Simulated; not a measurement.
# NiNd, r2SCAN: a self-consistent calculation at fixed positions

Program: an electronic-structure code (development build), plane waves with its own PAW datasets. The cell is a known structure type with other elements put in, then strained and with its atoms displaced. It was generated, and needn't be a real material.

## Input

Lengths are in Å, energies in eV and positions fractional. Keys for the starting density, mixing and convergence are left out.

```yaml
crystal:
  lattice:
    - [3.02133, 0.025274, -0.039337]
    - [0.025274, 3.083156, -0.066464]
    - [-0.04138, -0.069915, 3.367407]
  atoms:
    - { symbol: Ni, position: [0.516373, 0.440438, 0.498959] }
    - { symbol: Nd, position: [0.012627, 0.981548, 0.992423] }
kpoints:
  mp_grid: { grid: [6, 6, 5], shift: [0.5, 0.5, 0.5] }
magnetization:
  spin_polarized: false
scf:
  occupations: { method: gaussian, width: 0.1283 }
  lower_state_search: standard
hamiltonian:
  pseudopotentials: { kind: paw }
  xc: r2scan
basis:
  ecutwfc: 500
```

## Result

- Free energy: -13187.6682 eV per cell, -6593.8341 eV per atom (its zero depends on the PAW datasets)
- Energy extrapolated to zero smearing: -13187.6300 eV per cell
- Valence electrons: 32
- k-points at the start of the run: 90
- Spin: not polarised

Electrons near each atom are the smooth valence density's integral over a sphere (radii in Å: Ni 1.38, Nd 1.40). The spheres may overlap, only waves up to 11 Å⁻¹ are summed, and the values aren't ionic charges.

| Atom | Electrons |
|---|---|
| Ni 1 | 18.00 |
| Nd 2 | 12.01 |

Long-wave Fourier components of the smooth valence density, as the integral over the cell of the density times exp(-iG·r), in electrons:

| h k l | d, Å | Re | Im |
|---|---|---|---|
| 0 0 1 | 3.364 | -6.90 | 0.27 |
| 0 1 0 | 3.081 | -6.17 | -4.30 |
| 1 0 0 | 3.020 | -7.08 | 0.89 |
| 0 1 -1 | 2.321 | 15.3 | 4.51 |
| 1 0 -1 | 2.276 | 15.6 | -1.79 |
| 0 1 1 | 2.226 | 14.5 | 4.89 |
| 1 0 1 | 2.220 | 15.3 | -1.22 |
| 1 1 0 | 2.174 | 14.5 | 3.14 |
| 1 -1 0 | 2.140 | 13.4 | -5.78 |
| 1 1 -1 | 1.867 | -6.93 | -2.61 |
| 1 -1 1 | 1.815 | -6.21 | 4.00 |
| 1 -1 -1 | 1.796 | -6.18 | 3.86 |
| 1 1 1 | 1.788 | -6.82 | -2.40 |
| 0 0 2 | 1.682 | 10.6 | 0.28 |

This state isn't known to be the ground state. Spin polarisation was switched off, and a magnetic state may lie much lower.
